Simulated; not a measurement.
# Tl3Sn3Mg3, a composed functional: a self-consistent calculation at fixed positions

Program: an electronic-structure code (development build), plane waves with its own PAW datasets. The cell is a known structure type with other elements put in, at an estimated volume, with no exact symmetry. It was generated, and needn't be a real material.

## Input

Lengths are in Å, energies in eV and positions fractional. Keys for the starting density, mixing and convergence are left out.

```yaml
crystal:
  lattice:
    - [3.44036504, 6.44546615, -0.22453381]
    - [-3.93575021, 6.73147717, -0.11990728]
    - [-0.06410706, -0.12184864, 4.63770258]
  atoms:
    - { symbol: Tl, position: [0.362002, 0.308463, 0.521062] }
    - { symbol: Tl, position: [0.653593, 0.674309, 0.492224] }
    - { symbol: Sn, position: [0.563549, 0.459685, 0.963318] }
    - { symbol: Sn, position: [0.418987, 0.975938, 0.014308] }
    - { symbol: Sn, position: [0.981487, 0.570844, 0.030944] }
    - { symbol: Tl, position: [0.007475, 0.988781, 0.00433] }
    - { symbol: Mg, position: [0.191885, 0.776806, 0.476239] }
    - { symbol: Mg, position: [0.761132, 0.981293, 0.494747] }
    - { symbol: Mg, position: [0.002876, 0.233765, 0.501416] }
kpoints:
  mp_grid: { grid: [3, 3, 4], shift: [0.5, 0.0, 0.5] }
magnetization:
  spin_polarized: false
scf:
  occupations: { method: fermi_dirac }
  lower_state_search: "off"
hamiltonian:
  pseudopotentials: { kind: paw }
  xc: { exchange: { slater: 0.8, rpw86: 0.2 }, correlation: pbesol }
basis:
  ecutwfc: 420
```

## Result

- Free energy: -56833.4782 eV per cell, -6314.8309 eV per atom (its zero depends on the PAW datasets)
- Energy extrapolated to zero smearing: -56833.4023 eV per cell
- Valence electrons: 111
- k-points at the start of the run: 18
- Spin: not polarised

Electrons near each atom are the smooth valence density's integral over a sphere (radii in Å: Tl 1.40, Sn 1.40, Mg 1.40). The spheres may overlap, only waves up to 11 Å⁻¹ are summed, and the values aren't ionic charges.

| Atom | Electrons |
|---|---|
| Tl 1 | 11.36 |
| Tl 2 | 11.42 |
| Sn 3 | 12.12 |
| Sn 4 | 12.16 |
| Sn 5 | 12.10 |
| Tl 6 | 11.48 |
| Mg 7 | 9.01 |
| Mg 8 | 9.00 |
| Mg 9 | 8.86 |

Long-wave Fourier components of the smooth valence density, as its integral over the cell times exp(-iG·r), in electrons:

| h k l | d, Å | Re | Im |
|---|---|---|---|
| 0 1 0 | 6.642 | 2.68 | 5.32 |
| 1 1 0 | 6.567 | 0.65 | -3.29 |
| 1 0 0 | 6.217 | 0.71 | 0.75 |
| 0 0 1 | 4.631 | -2.62 | -1.49 |
| 1 2 0 | 3.897 | 7.34 | 0.96 |
| 1 1 -1 | 3.885 | 2.08 | -8.50 |
| 1 0 -1 | 3.810 | 0.87 | 2.89 |
| 0 1 1 | 3.800 | 1.70 | 1.11 |
| 0 1 -1 | 3.798 | -6.64 | 5.52 |
| 1 1 1 | 3.692 | 1.00 | -2.48 |
| 1 -1 0 | 3.679 | 10.8 | -5.56 |
| 2 1 0 | 3.640 | 7.98 | 0.71 |
| 1 0 1 | 3.625 | -0.79 | -5.39 |
| 0 2 0 | 3.321 | 12.2 | 2.70 |

This state isn't known to be the ground state.
